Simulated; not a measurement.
# O8Be6Sr2, r2SCAN: a self-consistent calculation at fixed positions

Program: an electronic-structure code (development build), plane waves with its own PAW datasets. The cell is a known structure type with other elements put in, at an estimated volume, with no exact symmetry. It was generated, and needn't be a real material.

## Input

Lengths are in Å, energies in eV and positions fractional. Keys for the starting density, mixing and convergence are left out.

```yaml
crystal:
  lattice:
    - [4.71562694, -0.00121842, 0.0134578]
    - [-2.35886893, 4.01459808, 0.04691276]
    - [0.02614844, 0.12034599, 8.90415952]
  atoms:
    - { symbol: O, position: [0.677671, 0.337917, 0.237919] }
    - { symbol: O, position: [0.349686, 0.660432, 0.757632] }
    - { symbol: Be, position: [0.021859, 0.006751, 0.999878] }
    - { symbol: Be, position: [0.006812, 0.01708, 0.508109] }
    - { symbol: O, position: [0.660609, 0.003788, 0.99916] }
    - { symbol: O, position: [0.345807, 0.346796, 0.499559] }
    - { symbol: O, position: [0.004827, 0.677032, 0.008686] }
    - { symbol: O, position: [0.660351, 0.985552, 0.49386] }
    - { symbol: O, position: [0.33015, 0.340427, 0.005089] }
    - { symbol: O, position: [0.029384, 0.681887, 0.50482] }
    - { symbol: Sr, position: [0.339464, 0.658763, 0.245682] }
    - { symbol: Sr, position: [0.64006, 0.326418, 0.748885] }
    - { symbol: Be, position: [0.330279, 0.661283, 0.571213] }
    - { symbol: Be, position: [0.322616, 0.650039, 0.931551] }
    - { symbol: Be, position: [0.653968, 0.322324, 0.078928] }
    - { symbol: Be, position: [0.660104, 0.337014, 0.435559] }
kpoints:
  mp_grid: { grid: [5, 5, 2], shift: [0.5, 0.5, 0.5] }
magnetization:
  spin_polarized: false
scf:
  occupations: { method: fermi_dirac, width: 0.0109 }
  lower_state_search: "off"
hamiltonian:
  pseudopotentials: { kind: paw }
  xc: r2scan
basis:
  ecutwfc: 500
```

## Result

- Free energy: -12244.6547 eV per cell, -765.2909 eV per atom (its zero depends on the PAW datasets)
- Energy extrapolated to zero smearing: -12244.6547 eV per cell
- Valence electrons: 80
- k-points at the start of the run: 25
- Spin: not polarised

Electrons near each atom are the smooth valence density's integral over a sphere (radii in Å: O 0.95, Be 1.31, Sr 1.40). The spheres may overlap, only waves up to 11 Å⁻¹ are summed, and the values aren't ionic charges.

| Atom | Electrons |
|---|---|
| O 1 | 5.86 |
| O 2 | 5.83 |
| Be 3 | 4.66 |
| Be 4 | 4.28 |
| O 5 | 5.84 |
| O 6 | 5.94 |
| O 7 | 5.89 |
| O 8 | 5.89 |
| O 9 | 5.95 |
| O 10 | 5.87 |
| Sr 11 | 8.05 |
| Sr 12 | 8.04 |
| Be 13 | 4.58 |
| Be 14 | 4.58 |
| Be 15 | 4.92 |
| Be 16 | 3.67 |

Long-wave Fourier components of the smooth valence density, as the integral over the cell of the density times exp(-iG·r), in electrons:

| h k l | d, Å | Re | Im |
|---|---|---|---|
| 0 0 1 | 8.902 | 0.95 | -0.51 |
| 0 0 2 | 4.451 | 13.1 | -1.78 |
| 1 -1 0 | 4.067 | -10.3 | 0.84 |
| 1 0 0 | 4.065 | -13.7 | -1.40 |
| 0 1 0 | 4.013 | -11.9 | 0.64 |
| 1 0 1 | 3.724 | 0.81 | -0.82 |
| 1 -1 -1 | 3.711 | -0.57 | -1.31 |
| 0 1 1 | 3.696 | -0.28 | -0.35 |
| 1 -1 1 | 3.687 | -0.09 | 0.68 |
| 1 0 -1 | 3.672 | -0.50 | 1.62 |
| 0 1 -1 | 3.622 | -0.26 | -1.08 |
| 1 0 2 | 3.030 | 10.4 | -1.86 |
| 0 1 2 | 3.021 | 9.77 | 2.23 |
| 1 -1 -2 | 3.015 | 10.2 | -0.21 |

This state isn't known to be the ground state.
